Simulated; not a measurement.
# S2Au3Cs, a composed functional: a self-consistent calculation at fixed positions

Program: an electronic-structure code (development build), plane waves with its own PAW datasets. The cell is a known structure type with other elements put in, at an estimated volume, with no exact symmetry. It was generated, and needn't be a real material.

## Input

Lengths are in Å, energies in eV and positions fractional. Keys for the starting density, mixing and convergence are left out.

```yaml
crystal:
  lattice:
    - [6.48803394, 0.13176368, -0.09443446]
    - [-3.12990613, 5.4886683, 0.06429184]
    - [-0.07747519, 0.01617515, 5.33508077]
  atoms:
    - { symbol: S, position: [0.664552, 0.327268, 0.298532] }
    - { symbol: S, position: [0.318168, 0.642025, 0.712282] }
    - { symbol: Au, position: [0.493705, 0.99871, 0.0047] }
    - { symbol: Au, position: [0.995488, 0.49657, 0.011235] }
    - { symbol: Au, position: [0.528194, 0.495916, 0.006867] }
    - { symbol: Cs, position: [0.005352, 0.989432, 0.488169] }
kpoints:
  mp_grid: { grid: [2, 2, 2], shift: [0, 0, 0] }
magnetization:
  spin_polarized: false
scf:
  occupations: { method: methfessel_paxton, width: 0.2566 }
hamiltonian:
  pseudopotentials: { kind: paw }
  xc: { exchange: pbe, correlation: pbe, exx: { coeff: 0.263 } }
basis:
  ecutwfc: 420
```

## Result

The hybrid ran on the mesh above. Its free energy and density were then corrected to a 3×3×4 mesh, by adding the change that a PBE run showed between the two meshes.

- Free energy: -46931.5000 eV per cell, -7821.9167 eV per atom (its zero depends on the PAW datasets)
- Valence electrons: 78
- k-points at the start of the run: 8
- Spin: not polarised

Electrons near each atom are the smooth valence density's integral over a sphere (radii in Å: S 1.32, Au 1.40, Cs 1.40). The spheres may overlap, only waves up to 11 Å⁻¹ are summed, and the values aren't ionic charges.

| Atom | Electrons |
|---|---|
| S 1 | 5.46 |
| S 2 | 5.28 |
| Au 3 | 17.78 |
| Au 4 | 17.79 |
| Au 5 | 17.91 |
| Cs 6 | 6.67 |

Long-wave Fourier components of the smooth valence density, as the integral over the cell of the density times exp(-iG·r), in electrons:

| h k l | d, Å | Re | Im |
|---|---|---|---|
| 1 0 0 | 5.700 | -14.4 | 2.24 |
| 0 1 0 | 5.551 | -15.4 | -0.71 |
| 1 -1 0 | 5.500 | -15.1 | -4.31 |
| 0 0 1 | 5.333 | 39.8 | -2.67 |
| 1 0 -1 | 3.938 | -24.0 | 2.35 |
| 1 -1 -1 | 3.884 | -11.5 | -3.47 |
| 0 1 1 | 3.859 | -23.1 | -0.30 |
| 1 0 1 | 3.852 | -11.0 | 2.32 |
| 0 1 -1 | 3.833 | -11.5 | -0.79 |
| 1 -1 1 | 3.776 | -23.6 | -2.06 |
| 1 1 0 | 3.272 | -3.45 | -2.13 |
| 2 -1 0 | 3.241 | -2.43 | 4.71 |
| 1 -2 0 | 3.159 | -3.21 | 1.00 |
| 2 0 0 | 2.850 | 32.8 | -2.81 |

This state isn't known to be the ground state.
